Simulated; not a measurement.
# C3P2ONH8F, PBE: a self-consistent calculation at fixed positions

Program: an electronic-structure code (development build), plane waves with its own PAW datasets. The system is an isolated atom, molecule or cluster in a periodic box.

## Input

Lengths are in Å, energies in eV and positions fractional. Keys for the starting density, mixing and convergence are left out.

```yaml
crystal:
  lattice:
    - [12.088875, 0.0, 0.0]
    - [0.0, 11.520626, 0.0]
    - [0.0, 0.0, 11.954495]
  atoms:
    - { symbol: C, position: [0.472844092, 0.515122701, 0.370631812] }
    - { symbol: P, position: [0.467734108, 0.384099816, 0.328369373] }
    - { symbol: O, position: [0.368083597, 0.581273239, 0.381049553] }
    - { symbol: "N", position: [0.328545132, 0.536083273, 0.489224452] }
    - { symbol: P, position: [0.5939759, 0.589182863, 0.377216408] }
    - { symbol: C, position: [0.591917543, 0.629614728, 0.527264038] }
    - { symbol: C, position: [0.589859933, 0.497512513, 0.599289895] }
    - { symbol: H, position: [0.365316521, 0.326917488, 0.31505255] }
    - { symbol: H, position: [0.311550447, 0.458185642, 0.481367926] }
    - { symbol: H, position: [0.395480229, 0.558971459, 0.543854498] }
    - { symbol: H, position: [0.663890561, 0.481207184, 0.384858995] }
    - { symbol: H, position: [0.524188681, 0.665651553, 0.543701461] }
    - { symbol: H, position: [0.662172562, 0.673082512, 0.558085849] }
    - { symbol: H, position: [0.568060072, 0.526893476, 0.68494745] }
    - { symbol: H, position: [0.524576899, 0.446940742, 0.558228747] }
    - { symbol: F, position: [0.688449553, 0.458993859, 0.590209917] }
kpoints:
  mp_grid: { grid: [1, 1, 1], shift: [0.0, 0.0, 0.0] }
magnetization:
  spin_polarized: false
scf:
  occupations: { method: fermi_dirac }
  lower_state_search: "off"
hamiltonian:
  pseudopotentials: { kind: paw }
  xc: pbe
basis:
  ecutwfc: 420
```

## Result

- Free energy: -4144.1501 eV per cell, -259.0094 eV per atom (its zero depends on the PAW datasets)
- Energy extrapolated to zero smearing: -4144.1501 eV per cell
- Valence electrons: 48
- k-points at the start of the run: 1
- Spin: not polarised

Electrons near each atom are the smooth valence density's integral over a sphere (radii in Å: C 1.06, P 1.39, O 0.95, N 1.02, H 0.66, F 0.96). The spheres may overlap, only waves up to 11 Å⁻¹ are summed, and the values aren't ionic charges.

| Atom | Electrons |
|---|---|
| C 1 | 4.54 |
| P 2 | 5.29 |
| O 3 | 5.77 |
| N 4 | 5.41 |
| P 5 | 5.38 |
| C 6 | 4.56 |
| C 7 | 5.05 |
| H 8 | 0.74 |
| H 9 | 1.16 |
| H 10 | 0.88 |
| H 11 | 0.68 |
| H 12 | 1.09 |
| H 13 | 0.91 |
| H 14 | 0.87 |
| H 15 | 0.88 |
| F 16 | 6.94 |

Long-wave Fourier components of the smooth valence density, as its integral over the cell times exp(-iG·r), in electrons:

| h k l | d, Å | Re | Im |
|---|---|---|---|
| 1 0 0 | 12.089 | -33.1 | 3.10 |
| 0 0 1 | 11.954 | -36.2 | -7.62 |
| 0 1 0 | 11.521 | -40.2 | 5.41 |
| 1 0 1 | 8.500 | 15.8 | 4.79 |
| 1 0 -1 | 8.500 | 32.5 | -10.0 |
| 1 1 0 | 8.340 | 27.5 | -6.50 |
| 1 -1 0 | 8.340 | 27.1 | 1.48 |
| 0 1 1 | 8.296 | 31.0 | -0.60 |
| 0 1 -1 | 8.296 | 30.2 | -11.1 |
| 1 1 1 | 6.840 | -12.8 | 1.54 |
| 1 1 -1 | 6.840 | -28.3 | 11.0 |
| 1 -1 1 | 6.840 | -12.9 | -8.76 |
| 1 -1 -1 | 6.840 | -26.2 | 3.41 |
| 2 0 0 | 6.044 | 4.35 | -3.19 |

This state isn't known to be the ground state.
